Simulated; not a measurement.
# P3B3O12, PBE: a self-consistent calculation at fixed positions

Program: an electronic-structure code (development build), plane waves with its own PAW datasets. The cell is a slab in vacuum. It was generated, and needn't be a real material.

## Input

Lengths are in Å, energies in eV and positions fractional. Keys for the starting density, mixing and convergence are left out.

```yaml
crystal:
  lattice:
    - [4.635643, 0.0, 0.0]
    - [2.112758, -3.873412, 0.0]
    - [0.0, 0.0, 27.79269763]
  atoms:
    - { symbol: P, position: [0.816561, 0.839177, 0.36172404] }
    - { symbol: P, position: [0.382123, 0.594441, 0.49241751] }
    - { symbol: P, position: [0.020343, 0.264494, 0.62946029] }
    - { symbol: B, position: [0.187776, 0.20563, 0.33472242] }
    - { symbol: B, position: [0.755137, 0.88468, 0.46617678] }
    - { symbol: B, position: [0.295653, 0.645074, 0.59317105] }
    - { symbol: O, position: [0.777567, 0.060353, 0.41755024] }
    - { symbol: O, position: [0.463247, 0.693865, 0.5474036] }
    - { symbol: O, position: [0.972395, 0.446516, 0.67658898] }
    - { symbol: O, position: [0.9533, 0.083346, 0.32341102] }
    - { symbol: O, position: [0.515455, 0.782183, 0.45985411] }
    - { symbol: O, position: [0.150211, 0.477312, 0.58244294] }
    - { symbol: O, position: [0.494044, 0.922057, 0.34566568] }
    - { symbol: O, position: [0.060878, 0.585369, 0.48266065] }
    - { symbol: O, position: [0.686216, 0.319491, 0.60946436] }
    - { symbol: O, position: [0.095949, 0.498764, 0.36651402] }
    - { symbol: O, position: [0.682093, 0.210864, 0.49546239] }
    - { symbol: O, position: [0.294486, 0.89669, 0.62760864] }
kpoints:
  mp_grid: { grid: [5, 5, 1], shift: [0.0, 0.0, 0.0] }
magnetization:
  spin_polarized: false
scf:
  occupations: { method: fermi_dirac }
hamiltonian:
  pseudopotentials: { kind: paw }
  xc: pbe
basis:
  ecutwfc: 420
efield:
  axis: 3
  dipole_correction: true
```

## Result

- Free energy: -9544.5894 eV per cell, -530.2550 eV per atom (its zero depends on the PAW datasets)
- Energy extrapolated to zero smearing: -9544.4791 eV per cell
- Valence electrons: 96
- k-points at the start of the run: 13
- Spin: not polarised

Electrons near each atom are the smooth valence density's integral over a sphere (radii in Å: P 1.39, B 1.15, O 0.95). The spheres may overlap, only waves up to 11 Å⁻¹ are summed, and the values aren't ionic charges.

| Atom | Electrons |
|---|---|
| P 1 | 8.78 |
| P 2 | 8.76 |
| P 3 | 8.86 |
| B 4 | 4.53 |
| B 5 | 4.71 |
| B 6 | 5.14 |
| O 7 | 5.72 |
| O 8 | 5.81 |
| O 9 | 5.74 |
| O 10 | 5.79 |
| O 11 | 6.07 |
| O 12 | 5.99 |
| O 13 | 6.15 |
| O 14 | 5.99 |
| O 15 | 5.84 |
| O 16 | 6.08 |
| O 17 | 5.92 |
| O 18 | 6.02 |

Long-wave Fourier components of the smooth valence density, as its integral over the cell times exp(-iG·r), in electrons:

| h k l | d, Å | Re | Im |
|---|---|---|---|
| 0 0 1 | 27.793 | -73.6 | -3.70 |
| 0 0 2 | 13.896 | 24.8 | 2.17 |
| 0 0 3 | 9.264 | 13.2 | 3.44 |
| 0 0 4 | 6.948 | -18.2 | -6.32 |
| 0 0 5 | 5.559 | -0.26 | 1.20 |
| 0 0 6 | 4.632 | 17.0 | 10.0 |
| 1 0 0 | 4.070 | 3.95 | 1.00 |
| 1 0 1 | 4.027 | 6.86 | -1.75 |
| 1 0 -1 | 4.027 | -4.00 | -0.93 |
| 0 0 7 | 3.970 | -17.1 | -19.6 |
| 1 0 2 | 3.906 | -20.8 | 3.88 |
| 1 0 -2 | 3.906 | -2.17 | 0.91 |
| 1 1 0 | 3.884 | 0.00 | -1.39 |
| 0 1 0 | 3.873 | -3.40 | 2.92 |

This state isn't known to be the ground state.
